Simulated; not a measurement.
# B2Mg3Lu, a composed functional: a self-consistent calculation at fixed positions

Program: an electronic-structure code (development build), plane waves with its own PAW datasets. The cell is a known structure type with other elements put in, at an estimated volume. It was generated, and needn't be a real material.

## Input

Lengths are in Å, energies in eV and positions fractional. Keys for the starting density, mixing and convergence are left out.

```yaml
crystal:
  lattice:
    - [5.690491, 0.0, 0.0]
    - [-2.845245, 4.928111, 0.0]
    - [0.0, 0.0, 3.196272]
  atoms:
    - { symbol: B, position: [0.3333, 0.6667, 0.0] }
    - { symbol: B, position: [0.6666, 0.3333, 0.0] }
    - { symbol: Mg, position: [0.5, 0.0, 0.5] }
    - { symbol: Mg, position: [0.5, 0.5, 0.5] }
    - { symbol: Mg, position: [0.0, 0.5, 0.5] }
    - { symbol: Lu, position: [0.0, 0.0, 0.0] }
kpoints:
  mp_grid: { grid: [4, 4, 6], shift: [0.0, 0.0, 0.0] }
magnetization:
  spin_polarized: false
scf:
  occupations: { method: fermi_dirac }
  lower_state_search: "off"
hamiltonian:
  pseudopotentials: { kind: paw }
  xc: { exchange: { pbe: 0.41, b88: 0.59 }, correlation: pbe }
basis:
  ecutwfc: 420
```

## Result

- Free energy: -20837.6088 eV per cell, -3472.9348 eV per atom (its zero depends on the PAW datasets)
- Energy extrapolated to zero smearing: -20837.5575 eV per cell
- Valence electrons: 61
- k-points at the start of the run: 28
- Spin: not polarised

Electrons near each atom are the smooth valence density's integral over a sphere (radii in Å: B 1.15, Mg 1.40, Lu 1.40). The spheres may overlap, only waves up to 11 Å⁻¹ are summed, and the values aren't ionic charges.

| Atom | Electrons |
|---|---|
| B 1 | 2.66 |
| B 2 | 2.66 |
| Mg 3 | 9.47 |
| Mg 4 | 9.46 |
| Mg 5 | 9.46 |
| Lu 6 | 22.89 |

Long-wave Fourier components of the smooth valence density, as its integral over the cell times exp(-iG·r), in electrons:

| h k l | d, Å | Re | Im |
|---|---|---|---|
| 0 1 0 | 4.928 | 10.3 | 0.00 |
| 1 0 0 | 4.928 | 10.3 | 0.00 |
| 1 -1 0 | 4.928 | 10.3 | 0.00 |
| 0 0 1 | 3.196 | -1.12 | 0.00 |
| 1 1 0 | 2.845 | 12.3 | 0.00 |
| 1 -2 0 | 2.845 | 12.3 | 0.00 |
| 2 -1 0 | 2.845 | 12.3 | 0.00 |
| 0 1 1 | 2.682 | 21.6 | 0.00 |
| 0 1 -1 | 2.682 | 21.6 | 0.00 |
| 1 0 1 | 2.682 | 21.6 | 0.00 |
| 1 0 -1 | 2.682 | 21.6 | 0.00 |
| 1 -1 1 | 2.682 | 21.6 | 0.00 |
| 1 -1 -1 | 2.682 | 21.6 | 0.00 |
| 0 2 0 | 2.464 | 33.6 | 0.00 |

This state isn't known to be the ground state.
